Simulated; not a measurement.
# BaH2, a composed functional: a self-consistent calculation at fixed positions

Program: an electronic-structure code (development build), plane waves with its own PAW datasets. The cell is a known structure type with other elements put in, at an estimated volume. It was generated, and needn't be a real material.

## Input

Lengths are in Å, energies in eV and positions fractional. Keys for the starting density, mixing and convergence are left out.

```yaml
crystal:
  lattice:
    - [0.0, 2.932982, 2.932982]
    - [2.932982, 0.0, 2.932982]
    - [2.932982, 2.932982, 0.0]
  atoms:
    - { symbol: Ba, position: [0.0, 0.0, 0.0] }
    - { symbol: H, position: [0.25, 0.25, 0.25] }
    - { symbol: H, position: [0.75, 0.75, 0.75] }
kpoints:
  mp_grid: { grid: [5, 5, 5], shift: [0.0, 0.0, 0.0] }
magnetization:
  spin_polarized: false
scf:
  occupations: { method: fermi_dirac }
  lower_state_search: "off"
hamiltonian:
  pseudopotentials: { kind: paw }
  xc: { exchange: r2scan, correlation: pbe }
basis:
  ecutwfc: 500
```

## Result

- Free energy: -5997.5061 eV per cell, -1999.1687 eV per atom (its zero depends on the PAW datasets)
- Energy extrapolated to zero smearing: -5997.5061 eV per cell
- Valence electrons: 12
- k-points at the start of the run: 10
- Spin: not polarised

Electrons near each atom are the smooth valence density's integral over a sphere (radii in Å: Ba 1.40, H 0.66). The spheres may overlap, only waves up to 11 Å⁻¹ are summed, and the values aren't ionic charges.

| Atom | Electrons |
|---|---|
| Ba 1 | 7.43 |
| H 2 | 0.69 |
| H 3 | 0.69 |

Long-wave Fourier components of the smooth valence density, as the integral over the cell of the density times exp(-iG·r), in electrons:

| h k l | d, Å | Re | Im |
|---|---|---|---|
| 0 0 1 | 3.387 | 4.29 | 0.00 |
| 0 1 0 | 3.387 | 4.29 | 0.00 |
| 1 0 0 | 3.387 | 4.29 | 0.00 |
| 1 1 1 | 3.387 | 4.29 | 0.00 |
| 0 1 1 | 2.933 | 1.54 | 0.00 |
| 1 0 1 | 2.933 | 1.54 | 0.00 |
| 1 1 0 | 2.933 | 1.54 | 0.00 |
| 0 1 -1 | 2.074 | 2.27 | 0.00 |
| 1 0 -1 | 2.074 | 2.27 | 0.00 |
| 1 1 2 | 2.074 | 2.27 | 0.00 |
| 1 2 1 | 2.074 | 2.27 | 0.00 |
| 1 -1 0 | 2.074 | 2.27 | 0.00 |
| 2 1 1 | 2.074 | 2.27 | 0.00 |
| 0 1 2 | 1.769 | 0.34 | 0.00 |

This state isn't known to be the ground state.
